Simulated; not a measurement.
# Ca4Zn2As4, a composed functional: a self-consistent calculation at fixed positions

Program: an electronic-structure code (development build), plane waves with its own PAW datasets. The cell is a known structure type with other elements put in, at an estimated volume, with no exact symmetry. It was generated, and needn't be a real material.

## Input

Lengths are in Å, energies in eV and positions fractional. Keys for the starting density, mixing and convergence are left out.

```yaml
crystal:
  lattice:
    - [4.19197403, -0.14439087, -0.03785461]
    - [2.37207599, -8.35323642, 0.15516555]
    - [0.06263486, 0.15065021, -7.23532742]
  atoms:
    - { symbol: Ca, position: [0.312908, 0.403617, 0.43255] }
    - { symbol: Ca, position: [0.720436, 0.585223, 0.936907] }
    - { symbol: Ca, position: [0.498674, 0.046706, 0.766284] }
    - { symbol: Ca, position: [0.507861, 0.929475, 0.281132] }
    - { symbol: Zn, position: [0.082437, 0.812489, 0.614857] }
    - { symbol: Zn, position: [0.926194, 0.186522, 0.103459] }
    - { symbol: As, position: [0.075143, 0.872851, 0.973498] }
    - { symbol: As, position: [0.9308, 0.126563, 0.478031] }
    - { symbol: As, position: [0.350141, 0.36967, 0.017791] }
    - { symbol: As, position: [0.692474, 0.650803, 0.502298] }
kpoints:
  mp_grid: { grid: [5, 2, 3], shift: [0.5, 0.5, 0.0] }
magnetization:
  spin_polarized: false
scf:
  occupations: { method: fermi_dirac, width: 0.0216 }
  lower_state_search: "off"
hamiltonian:
  pseudopotentials: { kind: paw }
  xc: { exchange: r2scan, correlation: pbesol }
basis:
  ecutwfc: 500
```

## Result

- Free energy: -33453.8856 eV per cell, -3345.3886 eV per atom (its zero depends on the PAW datasets)
- Energy extrapolated to zero smearing: -33453.8856 eV per cell
- Valence electrons: 124
- k-points at the start of the run: 15
- Spin: not polarised

Electrons near each atom are the smooth valence density's integral over a sphere (radii in Å: Ca 1.40, Zn 1.40, As 1.40). The spheres may overlap, only waves up to 11 Å⁻¹ are summed, and the values aren't ionic charges.

| Atom | Electrons |
|---|---|
| Ca 1 | 8.36 |
| Ca 2 | 8.38 |
| Ca 3 | 8.42 |
| Ca 4 | 8.45 |
| Zn 5 | 11.20 |
| Zn 6 | 11.09 |
| As 7 | 14.20 |
| As 8 | 14.17 |
| As 9 | 14.18 |
| As 10 | 14.20 |

Long-wave Fourier components of the smooth valence density, as its integral over the cell times exp(-iG·r), in electrons:

| h k l | d, Å | Re | Im |
|---|---|---|---|
| 0 1 0 | 8.261 | 12.2 | 1.93 |
| 0 0 1 | 7.229 | -0.36 | -0.46 |
| 0 1 -1 | 5.559 | 12.1 | -11.7 |
| 0 1 1 | 5.329 | -16.2 | -7.79 |
| 0 2 0 | 4.130 | -2.89 | 2.49 |
| 1 1 0 | 4.124 | 11.9 | 0.63 |
| 1 0 0 | 3.992 | 9.56 | 1.35 |
| 0 2 -1 | 3.654 | 0.38 | 21.4 |
| 0 0 2 | 3.615 | 44.3 | -0.91 |
| 1 1 1 | 3.596 | -2.32 | 8.99 |
| 1 1 -1 | 3.568 | 10.4 | 8.03 |
| 1 0 1 | 3.539 | 0.69 | -10.0 |
| 0 2 1 | 3.522 | 5.65 | 23.3 |
| 1 0 -1 | 3.452 | -1.84 | -13.2 |

This state isn't known to be the ground state.
